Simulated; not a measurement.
# O2H2CaPd2Cl4, r2SCAN: a self-consistent calculation at fixed positions

Program: an electronic-structure code (development build), plane waves with its own PAW datasets. The cell is a stack of two films. It was generated, and needn't be a real material.

## Input

Lengths are in Å, energies in eV and positions fractional. Keys for the starting density, mixing and convergence are left out.

```yaml
crystal:
  lattice:
    - [3.586502, -0.031335, -0.019998]
    - [-0.897559, -3.547154, -0.007084]
    - [-0.097628, 0.059959, 17.324825]
  atoms:
    - { symbol: O, position: [0.264334, 0.52757, 0.031555] }
    - { symbol: O, position: [0.910403, 0.853111, 0.158353] }
    - { symbol: H, position: [0.27431, 0.52316, 0.244279] }
    - { symbol: H, position: [0.934179, 0.868668, 0.208274] }
    - { symbol: Ca, position: [0.579678, 0.183363, 0.089428] }
    - { symbol: Pd, position: [0.684905, 0.1619, 0.478115] }
    - { symbol: Pd, position: [0.172863, 0.67701, 0.823547] }
    - { symbol: Cl, position: [0.19271, 0.353357, 0.567123] }
    - { symbol: Cl, position: [0.694494, 0.492426, 0.911532] }
    - { symbol: Cl, position: [0.717346, 0.862212, 0.73252] }
    - { symbol: Cl, position: [0.184066, 0.013856, 0.382067] }
kpoints:
  mp_grid: { grid: [5, 5, 1], shift: [0.5, 0.0, 0.0] }
magnetization:
  spin_polarized: false
scf:
  occupations: { method: fermi_dirac, width: 0.0675 }
  lower_state_search: "off"
hamiltonian:
  pseudopotentials: { kind: paw }
  xc: r2scan
basis:
  ecutwfc: 500
```

## Result

- Free energy: -21296.5439 eV per cell, -1936.0494 eV per atom (its zero depends on the PAW datasets)
- Energy extrapolated to zero smearing: -21296.4808 eV per cell
- Valence electrons: 88
- k-points at the start of the run: 13
- Spin: not polarised

Electrons near each atom are the smooth valence density's integral over a sphere (radii in Å: O 0.95, H 0.66, Ca 1.40, Pd 1.40, Cl 1.28). The spheres may overlap, only waves up to 11 Å⁻¹ are summed, and the values aren't ionic charges.

| Atom | Electrons |
|---|---|
| O 1 | 5.46 |
| O 2 | 5.88 |
| H 3 | 0.41 |
| H 4 | 1.36 |
| Ca 5 | 8.53 |
| Pd 6 | 17.03 |
| Pd 7 | 17.06 |
| Cl 8 | 6.15 |
| Cl 9 | 6.14 |
| Cl 10 | 6.14 |
| Cl 11 | 6.13 |

Long-wave Fourier components of the smooth valence density, as its integral over the cell times exp(-iG·r), in electrons:

| h k l | d, Å | Re | Im |
|---|---|---|---|
| 0 0 1 | 17.324 | 1.75 | 8.76 |
| 0 0 2 | 8.662 | 12.7 | 7.74 |
| 0 0 3 | 5.775 | -29.2 | -18.8 |
| 0 0 4 | 4.331 | 1.01 | -8.96 |
| 0 1 0 | 3.555 | 1.72 | -0.52 |
| 0 1 -1 | 3.487 | -1.77 | 28.7 |
| 1 0 0 | 3.484 | 0.46 | 1.04 |
| 0 1 1 | 3.478 | -27.2 | 5.00 |
| 0 0 5 | 3.465 | -2.14 | -8.13 |
| 1 0 -1 | 3.424 | -5.68 | -11.3 |
| 1 0 1 | 3.408 | 8.47 | -5.25 |
| 0 1 -2 | 3.296 | 8.10 | -21.1 |
| 0 1 2 | 3.281 | -7.95 | -29.5 |
| 1 0 -2 | 3.247 | -18.7 | 5.06 |

This state isn't known to be the ground state.
